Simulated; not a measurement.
# I2Eu2O2, r2SCAN with spin-orbit coupling: a self-consistent calculation at fixed positions

Program: an electronic-structure code (development build), plane waves with its own PAW datasets. The cell is a known structure type with other elements put in, then strained and with its atoms displaced. It was generated, and needn't be a real material.

## Input

Lengths are in Å, energies in eV and positions fractional. Keys for the starting density, mixing and convergence are left out.

```yaml
crystal:
  lattice:
    - [3.998585, -0.039336, -0.123409]
    - [-0.039336, 4.014349, -0.037392]
    - [-0.291012, -0.088174, 9.69247]
  atoms:
    - { symbol: I, position: [0.997169, 0.484384, 0.685598] }
    - { symbol: I, position: [0.489486, 0.013219, 0.325386] }
    - { symbol: Eu, position: [0.002442, 0.482163, 0.115062], spin: 7, spin_axis: [-0.03001, -0.00909, 0.99951] }
    - { symbol: Eu, position: [0.503343, 0.998903, 0.875747], spin: 7, spin_axis: [-0.03001, -0.00909, 0.99951] }
    - { symbol: O, position: [0.994956, 0.015144, 0.012576] }
    - { symbol: O, position: [0.505279, 0.512343, 0.003969] }
kpoints:
  mp_grid: { grid: [5, 5, 2], shift: [0.5, 0.0, 0.0] }
magnetization:
  noncollinear: true
  spin_orbit: true
scf:
  occupations: { method: fermi_dirac, width: 0.0882 }
hamiltonian:
  pseudopotentials: { kind: paw_fr }
  xc: r2scan
basis:
  ecutwfc: 500
```

## Result

- Free energy: -33702.8821 eV per cell, -5617.1470 eV per atom (its zero depends on the PAW datasets)
- Energy extrapolated to zero smearing: -33702.8186 eV per cell
- Valence electrons: 80
- k-points at the start of the run: 50
- Spin: spinor wavefunctions
- Total spin moment of the cell: about (-0.4, -0.1, 12.0) μB

Electrons near each atom are the smooth valence density's integral over a sphere (radii in Å: I 1.40, Eu 1.40, O 0.95). The spheres may overlap, only waves up to 11 Å⁻¹ are summed, and the values aren't ionic charges. The spin moments are the program's own, under a smooth weight round each atom that overlaps its neighbours', so an atom can show some of a neighbour's spin and they needn't add up to the total.

| Atom | Electrons | Spin moment (x, y, z), μB |
|---|---|---|
| I 1 | 15.15 | 0.00, 0.00, -0.03 |
| I 2 | 15.10 | 0.00, 0.00, -0.07 |
| Eu 3 | 14.84 | -0.18, -0.05, 5.85 |
| Eu 4 | 14.69 | -0.18, -0.05, 5.98 |
| O 5 | 5.75 | 0.00, 0.00, 0.08 |
| O 6 | 5.73 | 0.00, 0.00, 0.05 |

Long-wave Fourier components of the smooth valence density, as its integral over the cell times exp(-iG·r), in electrons:

| h k l | d, Å | Re | Im |
|---|---|---|---|
| 0 0 1 | 9.678 | 21.1 | 0.51 |
| 0 0 2 | 4.839 | -4.59 | 0.16 |
| 0 1 0 | 4.013 | 0.08 | -3.60 |
| 1 0 0 | 3.993 | 0.03 | -0.21 |
| 1 0 -1 | 3.773 | 2.33 | -5.30 |
| 0 1 -1 | 3.733 | -0.44 | 6.40 |
| 0 1 1 | 3.682 | -1.86 | -6.49 |
| 1 0 1 | 3.614 | -0.02 | 6.43 |
| 0 0 3 | 3.226 | 17.1 | -4.77 |
| 1 0 -2 | 3.176 | -0.43 | 37.4 |
| 0 1 -2 | 3.119 | 1.15 | -34.2 |
| 0 1 2 | 3.060 | -1.31 | 35.6 |
| 1 0 2 | 2.991 | 0.30 | -34.5 |
| 1 -1 0 | 2.860 | -28.7 | 1.51 |

This state isn't known to be the ground state.
